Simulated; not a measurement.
# Pb6Y2, PBE with spin-orbit coupling: a self-consistent calculation at fixed positions

Program: an electronic-structure code (development build), plane waves with its own PAW datasets. The cell is a known structure type with other elements put in, at an estimated volume, with no exact symmetry. It was generated, and needn't be a real material.

## Input

Lengths are in Å, energies in eV and positions fractional. Keys for the starting density, mixing and convergence are left out.

```yaml
crystal:
  lattice:
    - [4.8019678, -0.0287773, -4.71201684]
    - [-0.02989093, 4.73500918, -0.00111363]
    - [4.88543592, -0.03100457, 4.79548397]
  atoms:
    - { symbol: Pb, position: [0.255111, 0.447106, 0.693362] }
    - { symbol: Pb, position: [0.765595, 0.50975, 0.194834] }
    - { symbol: Pb, position: [0.983252, 0.005534, 0.475562] }
    - { symbol: Pb, position: [0.541593, 0.93754, 0.040165] }
    - { symbol: Pb, position: [0.205169, 0.530156, 0.234826] }
    - { symbol: Pb, position: [0.728684, 0.563606, 0.723861] }
    - { symbol: "Y", position: [0.995006, 0.068893, 0.038947] }
    - { symbol: "Y", position: [0.503094, 0.020415, 0.48639] }
kpoints:
  mp_grid: { grid: [3, 4, 3], shift: [0.0, 0.0, 0.0] }
magnetization:
  noncollinear: true
  spin_orbit: true
scf:
  occupations: { method: fermi_dirac }
hamiltonian:
  pseudopotentials: { kind: paw_fr }
  xc: pbe
basis:
  ecutwfc: 420
```

## Result

- Free energy: -79369.2969 eV per cell, -9921.1621 eV per atom (its zero depends on the PAW datasets)
- Energy extrapolated to zero smearing: -79369.2373 eV per cell
- Valence electrons: 106
- k-points at the start of the run: 19
- Spin: spinor wavefunctions, with every site's spin moment under 0.01 μB

Electrons near each atom are the smooth valence density's integral over a sphere (radii in Å: Pb 1.40, Y 1.40). The spheres may overlap, only waves up to 11 Å⁻¹ are summed, and the values aren't ionic charges.

| Atom | Electrons |
|---|---|
| Pb 1 | 12.14 |
| Pb 2 | 12.32 |
| Pb 3 | 12.18 |
| Pb 4 | 12.23 |
| Pb 5 | 12.22 |
| Pb 6 | 12.14 |
| Y 7 | 8.99 |
| Y 8 | 8.87 |

Long-wave Fourier components of the smooth valence density, as its integral over the cell times exp(-iG·r), in electrons:

| h k l | d, Å | Re | Im |
|---|---|---|---|
| 0 0 1 | 6.844 | -1.40 | -8.07 |
| 1 0 0 | 6.726 | 2.89 | 5.18 |
| 1 0 1 | 4.843 | -3.83 | 0.29 |
| 1 0 -1 | 4.753 | -4.42 | 12.2 |
| 0 1 0 | 4.735 | -5.68 | 2.70 |
| 0 1 -1 | 3.910 | -2.80 | 7.30 |
| 1 -1 0 | 3.887 | 4.68 | 9.04 |
| 0 1 1 | 3.877 | 0.47 | -1.86 |
| 1 1 0 | 3.856 | -7.95 | -2.20 |
| 0 0 2 | 3.422 | -2.80 | -18.8 |
| 1 -1 1 | 3.407 | -4.70 | 14.1 |
| 1 1 1 | 3.365 | -4.38 | -10.8 |
| 2 0 0 | 3.363 | -4.65 | -6.76 |
| 1 1 -1 | 3.355 | -4.92 | -5.66 |

This state isn't known to be the ground state.
